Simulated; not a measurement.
# B15N16, r2SCAN: a self-consistent calculation at fixed positions

Program: an electronic-structure code (development build), plane waves with its own PAW datasets. The cell is a crystal's, with a point defect. It was generated, and needn't be a real material.

## Input

Lengths are in Å, energies in eV and positions fractional. Keys for the starting density, mixing and convergence are left out.

```yaml
crystal:
  lattice:
    - [-3.65019708, 3.65019708, 3.65019708]
    - [3.65019708, -3.65019708, 3.65019708]
    - [3.65019708, 3.65019708, -3.65019708]
  atoms:
    - { symbol: B, position: [0.0, 0.25, 0.75] }
    - { symbol: B, position: [0.0, 0.5, 0.5] }
    - { symbol: B, position: [0.0, 0.75, 0.25] }
    - { symbol: B, position: [0.25, 0.0, 0.75] }
    - { symbol: B, position: [0.25, 0.25, 0.5] }
    - { symbol: B, position: [0.25, 0.5, 0.25] }
    - { symbol: B, position: [0.25, 0.75, 0.0] }
    - { symbol: B, position: [0.5, 0.0, 0.5] }
    - { symbol: B, position: [0.5, 0.25, 0.25] }
    - { symbol: B, position: [0.5, 0.5, 0.0] }
    - { symbol: B, position: [0.5, 0.75, 0.75] }
    - { symbol: B, position: [0.75, 0.0, 0.25] }
    - { symbol: B, position: [0.75, 0.25, 0.0] }
    - { symbol: B, position: [0.75, 0.5, 0.75] }
    - { symbol: B, position: [0.75, 0.75, 0.5] }
    - { symbol: "N", position: [0.264232549, 0.264232549, 0.264232549], spin: 0.25 }
    - { symbol: "N", position: [0.25, 0.5, 0.0] }
    - { symbol: "N", position: [0.25, 0.75, 0.75] }
    - { symbol: "N", position: [0.25, 0.0, 0.5] }
    - { symbol: "N", position: [0.5, 0.25, 0.0] }
    - { symbol: "N", position: [0.5, 0.5, 0.75] }
    - { symbol: "N", position: [0.5, 0.75, 0.5] }
    - { symbol: "N", position: [0.5, 0.0, 0.25] }
    - { symbol: "N", position: [0.75, 0.25, 0.75] }
    - { symbol: "N", position: [0.75, 0.5, 0.5] }
    - { symbol: "N", position: [0.75, 0.75, 0.25] }
    - { symbol: "N", position: [0.735767451, 0.0, 0.0], spin: 0.25 }
    - { symbol: "N", position: [0.0, 0.25, 0.5] }
    - { symbol: "N", position: [0.0, 0.5, 0.25] }
    - { symbol: "N", position: [0.0, 0.735767451, 0.0], spin: 0.25 }
    - { symbol: "N", position: [0.0, 0.0, 0.735767451], spin: 0.25 }
kpoints:
  mp_grid: { grid: [4, 4, 4], shift: [0.5, 0.5, 0.5] }
magnetization:
  spin_polarized: true
scf:
  occupations: { method: fermi_dirac }
hamiltonian:
  pseudopotentials: { kind: paw }
  xc: r2scan
basis:
  ecutwfc: 500
total_charge: -2
```

## Result

- Free energy: -8516.9067 eV per cell, -274.7389 eV per atom (its zero depends on the PAW datasets)
- Energy extrapolated to zero smearing: -8516.8405 eV per cell
- Valence electrons: 127
- k-points at the start of the run: 6
- Spin: collinear
- Total spin moment of the cell: about 1.0 μB

Electrons near each atom are the smooth valence density's integral over a sphere (radii in Å: B 1.15, N 1.02). The spheres may overlap, only waves up to 11 Å⁻¹ are summed, and the values aren't ionic charges. The spin moments are the program's own, from other spheres that don't overlap.

| Atom | Electrons | Spin moment, μB |
|---|---|---|
| B 1 | 4.24 | 0.00 |
| B 2 | 4.21 | 0.00 |
| B 3 | 4.24 | 0.00 |
| B 4 | 4.24 | 0.00 |
| B 5 | 4.24 | 0.00 |
| B 6 | 4.24 | 0.00 |
| B 7 | 4.24 | 0.00 |
| B 8 | 4.21 | 0.00 |
| B 9 | 4.24 | 0.00 |
| B 10 | 4.21 | 0.00 |
| B 11 | 4.24 | 0.00 |
| B 12 | 4.24 | 0.00 |
| B 13 | 4.24 | 0.00 |
| B 14 | 4.24 | 0.00 |
| B 15 | 4.24 | 0.00 |
| N 16 | 5.37 | 0.14 |
| N 17 | 5.51 | 0.01 |
| N 18 | 5.51 | 0.01 |
| N 19 | 5.51 | 0.01 |
| N 20 | 5.51 | 0.01 |
| N 21 | 5.51 | 0.01 |
| N 22 | 5.51 | 0.01 |
| N 23 | 5.51 | 0.01 |
| N 24 | 5.51 | 0.01 |
| N 25 | 5.51 | 0.01 |
| N 26 | 5.51 | 0.01 |
| N 27 | 5.37 | 0.14 |
| N 28 | 5.51 | 0.01 |
| N 29 | 5.51 | 0.01 |
| N 30 | 5.37 | 0.14 |
| N 31 | 5.37 | 0.14 |

Long-wave Fourier components of the smooth valence density, as its integral over the cell times exp(-iG·r), in electrons:

| h k l | d, Å | Re | Im |
|---|---|---|---|
| 1 0 0 | 5.162 | -2.73 | 0.00 |
| 0 0 1 | 5.162 | -2.73 | 0.00 |
| 0 1 0 | 5.162 | -2.73 | 0.00 |
| 0 1 -1 | 5.162 | -2.73 | 0.00 |
| 1 0 -1 | 5.162 | -2.73 | 0.00 |
| 1 -1 0 | 5.162 | -2.73 | 0.00 |
| 1 1 -1 | 3.650 | -2.96 | 0.00 |
| 1 -1 1 | 3.650 | -2.96 | 0.00 |
| 1 -1 -1 | 3.650 | -2.96 | 0.00 |
| 0 1 1 | 2.980 | -1.73 | 0.72 |
| 0 1 -2 | 2.980 | -1.73 | 0.72 |
| 0 2 -1 | 2.980 | -1.73 | -0.72 |
| 1 0 1 | 2.980 | -1.73 | 0.72 |
| 1 1 0 | 2.980 | -1.73 | 0.72 |

This state isn't known to be the ground state.
